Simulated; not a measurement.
# Se8La4Cu4, a composed functional: a self-consistent calculation at fixed positions

Program: an electronic-structure code (development build), plane waves with its own PAW datasets. The cell is strained, with displaced atoms. It was generated, and needn't be a real material.

## Input

Lengths are in Å, energies in eV and positions fractional. Keys for the starting density, mixing and convergence are left out.

```yaml
crystal:
  lattice:
    - [6.754307, 0.028039, 0.156787]
    - [0.031197, 7.702218, -0.027915]
    - [-0.776886, -0.030204, 7.191265]
  atoms:
    - { symbol: Se, position: [0.57953, 0.278557, 0.013537] }
    - { symbol: Se, position: [0.404549, 0.790447, 0.50718] }
    - { symbol: Se, position: [0.397231, 0.711063, 0.009014] }
    - { symbol: Se, position: [0.584645, 0.229861, 0.491646] }
    - { symbol: La, position: [0.301863, 0.056346, 0.195423] }
    - { symbol: La, position: [0.690813, 0.558586, 0.313109] }
    - { symbol: La, position: [0.717969, 0.946844, 0.802078] }
    - { symbol: La, position: [0.278934, 0.440464, 0.706044] }
    - { symbol: Se, position: [0.078772, 0.389868, 0.276168] }
    - { symbol: Se, position: [0.914945, 0.896354, 0.215391] }
    - { symbol: Se, position: [0.885682, 0.608932, 0.70527] }
    - { symbol: Se, position: [0.082808, 0.101359, 0.791664] }
    - { symbol: Cu, position: [0.045176, 0.656028, 0.052884] }
    - { symbol: Cu, position: [0.929919, 0.149457, 0.446143] }
    - { symbol: Cu, position: [0.935383, 0.348448, 0.954906] }
    - { symbol: Cu, position: [0.099027, 0.821745, 0.551153] }
kpoints:
  mp_grid: { grid: [3, 3, 3], shift: [0.5, 0.0, 0.0] }
magnetization:
  spin_polarized: false
scf:
  occupations: { method: fermi_dirac }
  lower_state_search: "off"
hamiltonian:
  pseudopotentials: { kind: paw }
  xc: { exchange: r2scan, correlation: pbe }
basis:
  ecutwfc: 500
```

## Result

- Free energy: -95424.0323 eV per cell, -5964.0020 eV per atom (its zero depends on the PAW datasets)
- Energy extrapolated to zero smearing: -95424.0320 eV per cell
- Valence electrons: 248
- k-points at the start of the run: 14
- Spin: not polarised

Electrons near each atom are the smooth valence density's integral over a sphere (radii in Å: Se 1.40, La 1.40, Cu 1.40). The spheres may overlap, only waves up to 11 Å⁻¹ are summed, and the values aren't ionic charges.

| Atom | Electrons |
|---|---|
| Se 1 | 15.19 |
| Se 2 | 15.38 |
| Se 3 | 15.17 |
| Se 4 | 15.18 |
| La 5 | 8.16 |
| La 6 | 8.16 |
| La 7 | 8.15 |
| La 8 | 8.11 |
| Se 9 | 15.23 |
| Se 10 | 15.23 |
| Se 11 | 15.21 |
| Se 12 | 15.25 |
| Cu 13 | 18.54 |
| Cu 14 | 18.45 |
| Cu 15 | 18.51 |
| Cu 16 | 18.69 |

Long-wave Fourier components of the smooth valence density, as the integral over the cell of the density times exp(-iG·r), in electrons:

| h k l | d, Å | Re | Im |
|---|---|---|---|
| 0 1 0 | 7.702 | -1.66 | 1.27 |
| 0 0 1 | 7.207 | 0.72 | -3.53 |
| 1 0 0 | 6.732 | 54.8 | -0.71 |
| 0 1 -1 | 5.282 | -24.0 | -2.92 |
| 0 1 1 | 5.243 | -30.6 | -3.21 |
| 1 0 -1 | 5.141 | 2.84 | 1.17 |
| 1 1 0 | 5.088 | 24.9 | -1.23 |
| 1 -1 0 | 5.050 | -26.4 | -4.51 |
| 1 0 1 | 4.725 | 4.97 | 1.17 |
| 1 1 -1 | 4.298 | -26.4 | 3.57 |
| 1 -1 -1 | 4.254 | -15.2 | 0.33 |
| 1 1 1 | 4.028 | -13.4 | 1.43 |
| 1 -1 1 | 4.027 | -7.11 | 2.96 |
| 0 2 0 | 3.851 | -43.5 | -0.93 |

This state isn't known to be the ground state.
